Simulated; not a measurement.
# Cs2Ni2Cl6, LDA: a self-consistent calculation at fixed positions

Program: an electronic-structure code (development build), plane waves with its own PAW datasets. The cell matches entry 1562945 of the Crystallography Open Database, at 1.008 times its volume per atom.

## Input

Lengths are in Å, energies in eV and positions fractional. Keys for the starting density, mixing and convergence are left out.

```yaml
crystal:
  lattice:
    - [7.13683272, 0.0, 0.0]
    - [-3.56841636, 6.1806766, 0.0]
    - [0.0, 0.0, 5.92371653]
  symmetry: { detect: false, time_reversal: true }
  atoms:
    - { symbol: Cs, position: [0.3333, 0.6667, 0.75] }
    - { symbol: Cs, position: [0.6666, 0.3333, 0.25] }
    - { symbol: Ni, position: [0.0, 0.0, 0.0], spin: 2.0 }
    - { symbol: Ni, position: [0.0, 0.0, 0.5], spin: 2.0 }
    - { symbol: Cl, position: [0.15432, 0.30864, 0.25] }
    - { symbol: Cl, position: [0.84568, 0.15432, 0.75] }
    - { symbol: Cl, position: [0.69136, 0.84568, 0.25] }
    - { symbol: Cl, position: [0.84568, 0.69136, 0.75] }
    - { symbol: Cl, position: [0.15432, 0.84568, 0.25] }
    - { symbol: Cl, position: [0.30864, 0.15432, 0.75] }
kpoints:
  mp_grid: { grid: [3, 3, 3], shift: [0.0, 0.0, 0.5] }
magnetization:
  spin_polarized: true
scf:
  occupations: { method: fermi_dirac }
  lower_state_search: standard
hamiltonian:
  pseudopotentials: { kind: paw }
  xc: lda
basis:
  ecutwfc: 420
```

## Result

- Free energy: -28832.5730 eV per cell, -2883.2573 eV per atom (its zero depends on the PAW datasets)
- Energy extrapolated to zero smearing: -28832.5618 eV per cell
- Valence electrons: 96
- k-points at the start of the run: 14
- Spin: collinear
- Total spin moment of the cell: about 0.0 μB

Electrons near each atom are the smooth valence density's integral over a sphere (radii in Å: Cs 1.40, Ni 1.38, Cl 1.28). The spheres may overlap, only waves up to 11 Å⁻¹ are summed, and the values aren't ionic charges. The spin moments are the program's own, from other spheres that don't overlap.

| Atom | Electrons | Spin moment, μB |
|---|---|---|
| Cs 1 | 6.69 | 0.00 |
| Cs 2 | 6.69 | 0.00 |
| Ni 3 | 17.40 | 1.38 |
| Ni 4 | 17.40 | -1.38 |
| Cl 5 | 6.19 | 0.00 |
| Cl 6 | 6.19 | 0.00 |
| Cl 7 | 6.19 | 0.00 |
| Cl 8 | 6.19 | 0.00 |
| Cl 9 | 6.19 | 0.00 |
| Cl 10 | 6.19 | 0.00 |

Long-wave Fourier components of the smooth valence density, as its integral over the cell times exp(-iG·r), in electrons:

| h k l | d, Å | Re | Im |
|---|---|---|---|
| 1 0 0 | 6.181 | 35.7 | 0.00 |
| 1 -1 0 | 6.181 | 35.7 | 0.00 |
| 0 1 0 | 6.181 | 35.7 | 0.00 |
| 1 0 1 | 4.277 | 1.55 | 0.00 |
| 1 0 -1 | 4.277 | -1.55 | 0.00 |
| 1 -1 1 | 4.277 | -1.55 | 0.00 |
| 1 -1 -1 | 4.277 | 1.55 | 0.00 |
| 0 1 1 | 4.277 | -1.55 | 0.00 |
| 0 1 -1 | 4.277 | 1.55 | 0.00 |
| 2 -1 0 | 3.568 | 28.7 | 0.01 |
| 1 1 0 | 3.568 | 28.7 | 0.00 |
| 1 -2 0 | 3.568 | 28.7 | 0.00 |
| 2 0 0 | 3.090 | 13.5 | 0.00 |
| 2 -2 0 | 3.090 | 13.5 | 0.00 |

This state isn't known to be the ground state.
